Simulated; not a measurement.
# FeBr2, PBE: a self-consistent calculation at fixed positions

Program: an electronic-structure code (development build), plane waves with its own PAW datasets. The cell matches entry 9014284 of the Crystallography Open Database, at 1.013 times its volume per atom.

## Input

Lengths are in Å, energies in eV and positions fractional. Keys for the starting density, mixing and convergence are left out.

```yaml
crystal:
  lattice:
    - [3.788328, 0.0, 0.0]
    - [-1.894164, 3.28079, 0.0]
    - [0.0, 0.0, 6.249937]
  atoms:
    - { symbol: Fe, position: [0.0, 0.0, 0.0] }
    - { symbol: Br, position: [0.33333, 0.66667, 0.25] }
    - { symbol: Br, position: [0.66667, 0.33333, 0.75] }
kpoints:
  mp_grid: { grid: [6, 6, 3], shift: [0.0, 0.0, 0.5] }
magnetization:
  spin_polarized: false
scf:
  occupations: { method: fermi_dirac }
  lower_state_search: "off"
hamiltonian:
  pseudopotentials: { kind: paw }
  xc: pbe
basis:
  ecutwfc: 420
```

## Result

- Free energy: -10046.6030 eV per cell, -3348.8677 eV per atom (its zero depends on the PAW datasets)
- Energy extrapolated to zero smearing: -10046.5397 eV per cell
- Valence electrons: 30
- k-points at the start of the run: 17
- Spin: not polarised

Electrons near each atom are the smooth valence density's integral over a sphere (radii in Å: Fe 1.40, Br 1.40). The spheres may overlap, only waves up to 11 Å⁻¹ are summed, and the values aren't ionic charges.

| Atom | Electrons |
|---|---|
| Fe 1 | 15.11 |
| Br 2 | 6.00 |
| Br 3 | 6.00 |

Long-wave Fourier components of the smooth valence density, as its integral over the cell times exp(-iG·r), in electrons:

| h k l | d, Å | Re | Im |
|---|---|---|---|
| 0 0 1 | 6.250 | 14.6 | 0.00 |
| 0 1 0 | 3.281 | 8.65 | 0.00 |
| 1 0 0 | 3.281 | 8.65 | 0.00 |
| 1 -1 0 | 3.281 | 8.65 | 0.00 |
| 0 0 2 | 3.125 | 5.59 | 0.00 |
| 0 1 1 | 2.905 | 15.7 | 0.00 |
| 0 1 -1 | 2.905 | 6.57 | 0.00 |
| 1 0 1 | 2.905 | 6.57 | 0.00 |
| 1 0 -1 | 2.905 | 15.7 | 0.00 |
| 1 -1 1 | 2.905 | 15.7 | 0.00 |
| 1 -1 -1 | 2.905 | 6.57 | 0.00 |
| 0 1 2 | 2.263 | 10.7 | 0.00 |
| 0 1 -2 | 2.263 | 10.7 | 0.00 |
| 1 0 2 | 2.263 | 10.7 | 0.00 |

This state isn't known to be the ground state.
